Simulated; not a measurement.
# CuO, r2SCAN +U: a self-consistent calculation at fixed positions

Program: an electronic-structure code (development build), plane waves with its own PAW datasets. The cell is a known structure type with other elements put in, at an estimated volume. It was generated, and needn't be a real material.

## Input

Lengths are in Å, energies in eV and positions fractional. Keys for the starting density, mixing and convergence are left out.

```yaml
crystal:
  lattice:
    - [0.0, 2.24876886, 2.24876886]
    - [2.24876886, 0.0, 2.24876886]
    - [2.24876886, 2.24876886, 0.0]
  atoms:
    - { symbol: Cu, position: [0.0, 0.0, 0.0], spin: 1.0 }
    - { symbol: O, position: [0.25, 0.25, 0.25] }
kpoints:
  mp_grid: { grid: [7, 7, 7], shift: [0.0, 0.0, 0.0] }
magnetization:
  spin_polarized: true
scf:
  occupations: { method: fermi_dirac, width: 0.0229 }
hamiltonian:
  pseudopotentials: { kind: paw }
  xc: r2scan
  hubbard:
    projectors: all-electron-ortho-atomic
    sites: [{ species: Cu, l: d, u_eff: 6.32 }]
basis:
  ecutwfc: 500
```

## Result

- Free energy: -7197.0022 eV per cell, -3598.5011 eV per atom (its zero depends on the PAW datasets)
- Energy extrapolated to zero smearing: -7197.0022 eV per cell
- Valence electrons: 25
- k-points at the start of the run: 172 (the crystal's symmetry wasn't imposed)
- Spin: collinear
- Total spin moment of the cell: about 1.0 μB

Electrons near each atom are the smooth valence density's integral over a sphere (radii in Å: Cu 1.40, O 0.95). The spheres may overlap, only waves up to 11 Å⁻¹ are summed, and the values aren't ionic charges. The spin moments are the program's own, from other spheres that don't overlap.

| Atom | Electrons | Spin moment, μB |
|---|---|---|
| Cu 1 | 19.03 | 0.84 |
| O 2 | 5.78 | 0.10 |

Eigenvalues of the Hubbard occupation matrices (spin up; spin down):

- Cu 1 3d: 0.99 0.99 0.99 1.00 1.00; 0.15 0.99 0.99 1.00 1.00

Long-wave Fourier components of the smooth valence density, as its integral over the cell times exp(-iG·r), in electrons:

| h k l | d, Å | Re | Im |
|---|---|---|---|
| 0 0 1 | 2.597 | 13.4 | -4.09 |
| 0 1 0 | 2.597 | 13.4 | -4.09 |
| 1 0 0 | 2.597 | 13.4 | -4.09 |
| 1 1 1 | 2.597 | 13.5 | 4.08 |
| 0 1 1 | 2.249 | 8.83 | -0.04 |
| 1 0 1 | 2.249 | 8.83 | -0.04 |
| 1 1 0 | 2.249 | 8.83 | -0.04 |
| 1 2 1 | 1.590 | 11.3 | 0.00 |
| 2 1 1 | 1.590 | 11.3 | 0.00 |
| 0 1 -1 | 1.590 | 11.1 | 0.00 |
| 1 0 -1 | 1.590 | 11.1 | 0.00 |
| 1 1 2 | 1.590 | 11.3 | 0.00 |
| 1 -1 0 | 1.590 | 11.1 | 0.00 |
| 0 1 2 | 1.356 | 7.56 | 1.37 |

This state isn't known to be the ground state.
